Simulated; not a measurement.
# Pr2ReF6Mg, r2SCAN: a self-consistent calculation at fixed positions

Program: an electronic-structure code (development build), plane waves with its own PAW datasets. The cell is a known structure type with other elements put in, at an estimated volume. It was generated, and needn't be a real material.

## Input

Lengths are in Å, energies in eV and positions fractional. Keys for the starting density, mixing and convergence are left out.

```yaml
crystal:
  lattice:
    - [0.0, 4.119963, 4.119963]
    - [4.119963, 0.0, 4.119963]
    - [4.119963, 4.119963, 0.0]
  atoms:
    - { symbol: Pr, position: [0.25, 0.25, 0.25] }
    - { symbol: Pr, position: [0.75, 0.75, 0.75] }
    - { symbol: Re, position: [0.0, 0.0, 0.0] }
    - { symbol: F, position: [0.7575, 0.2425, 0.2425] }
    - { symbol: F, position: [0.2425, 0.7575, 0.2425] }
    - { symbol: F, position: [0.2425, 0.7575, 0.7575] }
    - { symbol: F, position: [0.7575, 0.2425, 0.7575] }
    - { symbol: F, position: [0.2425, 0.2425, 0.7575] }
    - { symbol: F, position: [0.7575, 0.7575, 0.2425] }
    - { symbol: Mg, position: [0.5, 0.5, 0.5] }
kpoints:
  mp_grid: { grid: [4, 4, 4], shift: [0.0, 0.0, 0.0] }
magnetization:
  spin_polarized: false
scf:
  occupations: { method: gaussian, width: 0.0109 }
  lower_state_search: standard
hamiltonian:
  pseudopotentials: { kind: paw }
  xc: r2scan
total_charge: 1
basis:
  ecutwfc: 500
```

## Result

- Free energy: -31575.8462 eV per cell, -3157.5846 eV per atom (its zero depends on the PAW datasets)
- Energy extrapolated to zero smearing: -31575.8455 eV per cell
- Valence electrons: 92
- k-points at the start of the run: 36 (the crystal's symmetry wasn't imposed)
- Spin: not polarised

Electrons near each atom are the smooth valence density's integral over a sphere (radii in Å: Pr 1.40, Re 1.40, F 0.96, Mg 1.40). The spheres may overlap, only waves up to 11 Å⁻¹ are summed, and the values aren't ionic charges.

| Atom | Electrons |
|---|---|
| Pr 1 | 10.37 |
| Pr 2 | 10.37 |
| Re 3 | 14.34 |
| F 4 | 6.78 |
| F 5 | 6.78 |
| F 6 | 6.78 |
| F 7 | 6.78 |
| F 8 | 6.78 |
| F 9 | 6.78 |
| Mg 10 | 9.16 |

Long-wave Fourier components of the smooth valence density, as its integral over the cell times exp(-iG·r), in electrons:

| h k l | d, Å | Re | Im |
|---|---|---|---|
| 0 0 1 | 4.757 | 5.14 | 0.00 |
| 0 1 0 | 4.757 | 5.14 | 0.00 |
| 1 0 0 | 4.757 | 5.14 | 0.00 |
| 1 1 1 | 4.757 | 5.14 | 0.00 |
| 0 1 1 | 4.120 | 15.0 | 0.00 |
| 1 0 1 | 4.120 | 15.0 | 0.00 |
| 1 1 0 | 4.120 | 15.0 | 0.00 |
| 0 1 -1 | 2.913 | 15.3 | 0.00 |
| 1 0 -1 | 2.913 | 15.4 | 0.00 |
| 1 1 2 | 2.913 | 15.4 | 0.00 |
| 1 2 1 | 2.913 | 15.4 | 0.00 |
| 1 -1 0 | 2.913 | 15.4 | 0.00 |
| 2 1 1 | 2.913 | 15.3 | 0.00 |
| 0 1 2 | 2.484 | -0.29 | 0.00 |

This state isn't known to be the ground state.
